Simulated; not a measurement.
# TeCrF4, revPBE0: a self-consistent calculation at fixed positions

Program: an electronic-structure code (development build), plane waves with its own PAW datasets. The cell is a known structure type with other elements put in, at an estimated volume. It was generated, and needn't be a real material.

## Input

Lengths are in Å, energies in eV and positions fractional. Keys for the starting density, mixing and convergence are left out.

```yaml
crystal:
  lattice:
    - [3.61416945, 0.0, 0.0]
    - [0.0, 3.61416945, 0.0]
    - [0.0, 0.0, 6.37735748]
  atoms:
    - { symbol: Te, position: [0.0, 0.0, 0.0] }
    - { symbol: Cr, position: [0.5, 0.5, 0.5], spin: 3.0 }
    - { symbol: F, position: [0.5, 0.0, 0.5] }
    - { symbol: F, position: [0.0, 0.5, 0.5] }
    - { symbol: F, position: [0.5, 0.5, 0.215] }
    - { symbol: F, position: [0.5, 0.5, 0.785] }
kpoints:
  mp_grid: { grid: [3, 3, 2], shift: [0, 0, 0] }
magnetization:
  spin_polarized: true
scf:
  occupations: { method: fermi_dirac }
hamiltonian:
  pseudopotentials: { kind: paw }
  xc: revpbe0
basis:
  ecutwfc: 420
```

## Result

The hybrid ran on the mesh above. Its free energy and density were then corrected to a 5×5×3 mesh, by adding the change that a revPBE run showed between the two meshes.

- Free energy: -13604.9340 eV per cell, -2267.4890 eV per atom (its zero depends on the PAW datasets)
- Valence electrons: 58
- k-points at the start of the run: 6
- Spin: collinear
- Total spin moment of the cell: about 1.4 μB

Electrons near each atom are the smooth valence density's integral over a sphere (radii in Å: Te 1.40, Cr 1.40, F 0.96). The spheres may overlap, only waves up to 11 Å⁻¹ are summed, and the values aren't ionic charges. The spin moments are the program's own, from other spheres that don't overlap.

| Atom | Electrons | Spin moment, μB |
|---|---|---|
| Te 1 | 13.62 | -0.82 |
| Cr 2 | 15.52 | 2.27 |
| F 3 | 6.90 | 0.04 |
| F 4 | 6.90 | 0.04 |
| F 5 | 6.78 | -0.10 |
| F 6 | 6.78 | -0.10 |

Long-wave Fourier components of the smooth valence density, as its integral over the cell times exp(-iG·r), in electrons:

| h k l | d, Å | Re | Im |
|---|---|---|---|
| 0 0 1 | 6.377 | -9.05 | 0.00 |
| 0 1 0 | 3.614 | -11.5 | 0.00 |
| 1 0 0 | 3.614 | -11.5 | 0.00 |
| 0 0 2 | 3.189 | 20.3 | 0.00 |
| 0 1 1 | 3.144 | 16.6 | 0.00 |
| 0 1 -1 | 3.144 | 16.6 | 0.00 |
| 1 0 1 | 3.144 | 16.6 | 0.00 |
| 1 0 -1 | 3.144 | 16.6 | 0.00 |
| 1 1 0 | 2.556 | 16.2 | 0.00 |
| 1 -1 0 | 2.556 | 16.2 | 0.00 |
| 0 1 2 | 2.391 | 8.27 | 0.00 |
| 0 1 -2 | 2.391 | 8.27 | 0.00 |
| 1 0 2 | 2.391 | 8.27 | 0.00 |
| 1 0 -2 | 2.391 | 8.27 | 0.00 |

This state isn't known to be the ground state. A hybrid can settle in a wrong state on a partly filled d or f shell, so these values are doubtful.
